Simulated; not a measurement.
# VBr, PBE: a self-consistent calculation at fixed positions

Program: an electronic-structure code (development build), plane waves with its own PAW datasets. The cell is a known structure type with other elements put in, then strained and with its atoms displaced. It was generated, and needn't be a real material.

## Input

Lengths are in Å, energies in eV and positions fractional. Keys for the starting density, mixing and convergence are left out.

```yaml
crystal:
  lattice:
    - [-0.061317, 2.69291, 2.773766]
    - [2.821776, -0.170592, 2.88304]
    - [2.681296, 2.661705, -0.030112]
  atoms:
    - { symbol: V, position: [0.041428, 0.014047, 0.986341] }
    - { symbol: Br, position: [0.475438, 0.52773, 0.44543] }
kpoints:
  mp_grid: { grid: [6, 5, 6], shift: [0.0, 0.0, 0.5] }
magnetization:
  spin_polarized: false
scf:
  occupations: { method: fermi_dirac }
  lower_state_search: "off"
hamiltonian:
  pseudopotentials: { kind: paw }
  xc: pbe
basis:
  ecutwfc: 420
```

## Result

- Free energy: -5693.7591 eV per cell, -2846.8796 eV per atom (its zero depends on the PAW datasets)
- Energy extrapolated to zero smearing: -5693.6596 eV per cell
- Valence electrons: 20
- k-points at the start of the run: 90
- Spin: not polarised

Electrons near each atom are the smooth valence density's integral over a sphere (radii in Å: V 1.40, Br 1.40). The spheres may overlap, only waves up to 11 Å⁻¹ are summed, and the values aren't ionic charges.

| Atom | Electrons |
|---|---|
| V 1 | 11.83 |
| Br 2 | 6.18 |

Long-wave Fourier components of the smooth valence density, as its integral over the cell times exp(-iG·r), in electrons:

| h k l | d, Å | Re | Im |
|---|---|---|---|
| 0 1 0 | 3.390 | 5.66 | -0.19 |
| 1 0 0 | 3.221 | 5.32 | -2.80 |
| 0 0 1 | 3.169 | 5.74 | -0.33 |
| 1 1 1 | 3.123 | 5.41 | -3.27 |
| 1 1 0 | 2.840 | 10.0 | -2.80 |
| 0 1 1 | 2.776 | 10.2 | 0.38 |
| 1 0 1 | 2.755 | 9.74 | -0.29 |
| 1 -1 0 | 2.029 | 6.63 | -0.75 |
| 0 1 -1 | 2.027 | 6.56 | -1.43 |
| 1 2 1 | 2.011 | 6.30 | -1.90 |
| 1 0 -1 | 1.960 | 6.04 | -2.07 |
| 2 1 1 | 1.931 | 5.38 | -2.53 |
| 1 1 2 | 1.889 | 5.77 | -0.65 |
| 1 2 0 | 1.753 | 4.23 | -1.98 |

This state isn't known to be the ground state.
